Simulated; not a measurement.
# Sm4Rh8, PBE: a self-consistent calculation at fixed positions

Program: an electronic-structure code (development build), plane waves with its own PAW datasets. The cell is strained, with displaced atoms. It was generated, and needn't be a real material.

## Input

Lengths are in Å, energies in eV and positions fractional. Keys for the starting density, mixing and convergence are left out.

```yaml
crystal:
  lattice:
    - [-3.807117, -0.01975, 3.804785]
    - [3.760493, -0.032853, 3.758162]
    - [-0.013103, 7.532733, -0.052603]
  atoms:
    - { symbol: Sm, position: [0.029917, 0.007725, 0.007097] }
    - { symbol: Sm, position: [0.495385, 0.527095, 0.507571] }
    - { symbol: Sm, position: [0.006916, 0.513561, 0.231892] }
    - { symbol: Sm, position: [0.468551, 0.041918, 0.739526] }
    - { symbol: Rh, position: [0.993773, 0.240888, 0.633222] }
    - { symbol: Rh, position: [0.478563, 0.754461, 0.093485] }
    - { symbol: Rh, position: [0.278979, 0.509258, 0.85342] }
    - { symbol: Rh, position: [0.760748, 0.00052, 0.355531] }
    - { symbol: Rh, position: [0.232159, 0.013035, 0.385661] }
    - { symbol: Rh, position: [0.739824, 0.467024, 0.861811] }
    - { symbol: Rh, position: [0.969629, 0.750238, 0.640468] }
    - { symbol: Rh, position: [0.513527, 0.285648, 0.132193] }
kpoints:
  mp_grid: { grid: [4, 4, 3], shift: [0.0, 0.0, 0.5] }
magnetization:
  spin_polarized: false
scf:
  occupations: { method: fermi_dirac }
  lower_state_search: "off"
hamiltonian:
  pseudopotentials: { kind: paw }
  xc: pbe
basis:
  ecutwfc: 420
```

## Result

- Free energy: -84190.4406 eV per cell, -7015.8701 eV per atom (its zero depends on the PAW datasets)
- Energy extrapolated to zero smearing: -84189.0264 eV per cell
- Valence electrons: 200
- k-points at the start of the run: 26
- Spin: not polarised

Electrons near each atom are the smooth valence density's integral over a sphere (radii in Å: Sm 1.40, Rh 1.40). The spheres may overlap, only waves up to 11 Å⁻¹ are summed, and the values aren't ionic charges.

| Atom | Electrons |
|---|---|
| Sm 1 | 13.86 |
| Sm 2 | 13.84 |
| Sm 3 | 13.82 |
| Sm 4 | 13.92 |
| Rh 5 | 16.45 |
| Rh 6 | 16.40 |
| Rh 7 | 16.54 |
| Rh 8 | 16.30 |
| Rh 9 | 16.33 |
| Rh 10 | 16.51 |
| Rh 11 | 16.35 |
| Rh 12 | 16.37 |

Long-wave Fourier components of the smooth valence density, as its integral over the cell times exp(-iG·r), in electrons:

| h k l | d, Å | Re | Im |
|---|---|---|---|
| 0 0 1 | 7.532 | 2.01 | 5.38 |
| 1 0 0 | 5.382 | -1.06 | -2.98 |
| 0 1 0 | 5.316 | -1.85 | -3.71 |
| 1 0 -1 | 4.394 | -17.8 | -11.5 |
| 0 1 -1 | 4.369 | -18.5 | 16.4 |
| 1 0 1 | 4.364 | -15.3 | 7.53 |
| 0 1 1 | 4.318 | -14.6 | -16.1 |
| 1 -1 0 | 3.784 | 6.16 | -4.11 |
| 1 1 0 | 3.781 | 11.4 | -2.52 |
| 0 0 2 | 3.766 | -6.59 | -5.51 |
| 1 1 -1 | 3.398 | 3.28 | -0.74 |
| 1 -1 1 | 3.386 | -1.86 | -0.21 |
| 1 -1 -1 | 3.376 | -7.88 | -1.28 |
| 1 1 1 | 3.360 | 9.57 | -1.81 |

This state isn't known to be the ground state.
